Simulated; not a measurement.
# Cu2Yb2GeSn, PBE: a self-consistent calculation at fixed positions

Program: an electronic-structure code (development build), plane waves with its own PAW datasets. The cell is a crystal's, with a point defect. It was generated, and needn't be a real material.

## Input

Lengths are in Å, energies in eV and positions fractional. Keys for the starting density, mixing and convergence are left out.

```yaml
crystal:
  lattice:
    - [2.13759, 3.788024, -0.066388]
    - [-2.053586, 3.739524, -0.082074]
    - [0.026204, -0.143189, 7.247429]
  atoms:
    - { symbol: Cu, position: [0.368281, 0.331436, 0.714018] }
    - { symbol: Cu, position: [0.684131, 0.661564, 0.215534] }
    - { symbol: Yb, position: [0.024824, 0.954295, 0.001366] }
    - { symbol: Yb, position: [0.995094, 0.992911, 0.511186] }
    - { symbol: Ge, position: [0.28154, 0.331027, 0.262583] }
    - { symbol: Sn, position: [0.638344, 0.686879, 0.767395] }
kpoints:
  mp_grid: { grid: [5, 5, 3], shift: [0.5, 0.0, 0.5] }
magnetization:
  spin_polarized: false
scf:
  occupations: { method: fermi_dirac }
  lower_state_search: "off"
hamiltonian:
  pseudopotentials: { kind: paw }
  xc: pbe
basis:
  ecutwfc: 420
```

## Result

- Free energy: -51161.4872 eV per cell, -8526.9145 eV per atom (its zero depends on the PAW datasets)
- Energy extrapolated to zero smearing: -51161.3397 eV per cell
- Valence electrons: 114
- k-points at the start of the run: 38
- Spin: not polarised

Electrons near each atom are the smooth valence density's integral over a sphere (radii in Å: Cu 1.40, Yb 1.40, Ge 1.40, Sn 1.40). The spheres may overlap, only waves up to 11 Å⁻¹ are summed, and the values aren't ionic charges.

| Atom | Electrons |
|---|---|
| Cu 1 | 18.91 |
| Cu 2 | 18.74 |
| Yb 3 | 22.12 |
| Yb 4 | 22.09 |
| Ge 5 | 13.13 |
| Sn 6 | 12.68 |

Long-wave Fourier components of the smooth valence density, as its integral over the cell times exp(-iG·r), in electrons:

| h k l | d, Å | Re | Im |
|---|---|---|---|
| 0 0 1 | 7.243 | 0.23 | 0.86 |
| 1 1 0 | 3.761 | 10.0 | 4.25 |
| 1 0 0 | 3.697 | 11.0 | -2.72 |
| 0 1 0 | 3.625 | 10.6 | 5.01 |
| 0 0 2 | 3.622 | -12.1 | -12.6 |
| 1 1 -1 | 3.393 | 11.2 | -15.2 |
| 1 0 -1 | 3.309 | -7.30 | 10.5 |
| 1 1 1 | 3.285 | -12.6 | 2.26 |
| 1 0 1 | 3.276 | 8.05 | -2.83 |
| 0 1 -1 | 3.276 | -9.13 | 8.22 |
| 0 1 1 | 3.209 | 7.82 | 14.6 |
| 1 1 -2 | 2.662 | 49.3 | 1.30 |
| 1 0 -2 | 2.603 | 47.9 | -3.54 |
| 0 1 -2 | 2.596 | 48.8 | 4.01 |

This state isn't known to be the ground state.
